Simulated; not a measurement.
# NdO6C3H3, PBE: a self-consistent calculation at fixed positions

Program: an electronic-structure code (development build), plane waves with its own PAW datasets. The cell is strained, with displaced atoms. It was generated, and needn't be a real material.

## Input

Lengths are in Å, energies in eV and positions fractional. Keys for the starting density, mixing and convergence are left out.

```yaml
crystal:
  lattice:
    - [5.245982, 3.086195, 1.350355]
    - [-5.193718, 2.99955, 1.341599]
    - [-0.048904, -6.12976, 1.445327]
  atoms:
    - { symbol: Nd, position: [0.811204, 0.809582, 0.814568] }
    - { symbol: O, position: [0.219906, 0.235144, 0.474174] }
    - { symbol: O, position: [0.453925, 0.207403, 0.212493] }
    - { symbol: O, position: [0.210438, 0.457715, 0.204202] }
    - { symbol: O, position: [0.90502, 0.516847, 0.924062] }
    - { symbol: O, position: [0.907465, 0.902423, 0.505515] }
    - { symbol: O, position: [0.49652, 0.899028, 0.895779] }
    - { symbol: C, position: [0.193365, 0.646531, 0.195985] }
    - { symbol: C, position: [0.201335, 0.199787, 0.639171] }
    - { symbol: C, position: [0.650185, 0.185423, 0.182741] }
    - { symbol: H, position: [0.435463, 0.948385, 0.427076] }
    - { symbol: H, position: [0.428906, 0.427277, 0.950825] }
    - { symbol: H, position: [0.924163, 0.424202, 0.413487] }
kpoints:
  mp_grid: { grid: [5, 5, 5], shift: [0.0, 0.5, 0.0] }
magnetization:
  spin_polarized: false
scf:
  occupations: { method: fermi_dirac }
  lower_state_search: "off"
hamiltonian:
  pseudopotentials: { kind: paw }
  xc: pbe
basis:
  ecutwfc: 420
```

## Result

- Free energy: -11536.6241 eV per cell, -887.4326 eV per atom (its zero depends on the PAW datasets)
- Energy extrapolated to zero smearing: -11536.3090 eV per cell
- Valence electrons: 65
- k-points at the start of the run: 63
- Spin: not polarised

Electrons near each atom are the smooth valence density's integral over a sphere (radii in Å: Nd 1.40, O 0.95, C 1.06, H 0.66). The spheres may overlap, only waves up to 11 Å⁻¹ are summed, and the values aren't ionic charges.

| Atom | Electrons |
|---|---|
| Nd 1 | 11.41 |
| O 2 | 6.09 |
| O 3 | 5.82 |
| O 4 | 6.02 |
| O 5 | 5.88 |
| O 6 | 5.77 |
| O 7 | 5.89 |
| C 8 | 5.43 |
| C 9 | 5.35 |
| C 10 | 5.07 |
| H 11 | 0.83 |
| H 12 | 0.77 |
| H 13 | 0.92 |

Long-wave Fourier components of the smooth valence density, as the integral over the cell of the density times exp(-iG·r), in electrons:

| h k l | d, Å | Re | Im |
|---|---|---|---|
| 1 0 -1 | 5.314 | 8.92 | 1.18 |
| 0 1 -1 | 5.238 | 8.98 | 0.13 |
| 1 -1 0 | 5.219 | 9.11 | -0.09 |
| 0 0 1 | 3.801 | 4.03 | -0.59 |
| 1 0 0 | 3.756 | 3.25 | -1.07 |
| 0 1 0 | 3.742 | 2.75 | -0.21 |
| 1 -1 -1 | 3.080 | -13.3 | -8.63 |
| 1 -1 1 | 3.065 | -13.3 | 7.42 |
| 1 1 -2 | 3.057 | -7.23 | -1.45 |
| 2 -1 -1 | 3.046 | -6.32 | 0.69 |
| 1 1 -1 | 3.039 | -12.8 | 6.39 |
| 1 -2 1 | 3.003 | -6.10 | -1.70 |
| 1 0 -2 | 2.689 | 14.3 | -0.06 |
| 0 1 -2 | 2.674 | 12.2 | -1.76 |

This state isn't known to be the ground state. Spin polarisation was switched off, and a magnetic state may lie much lower.
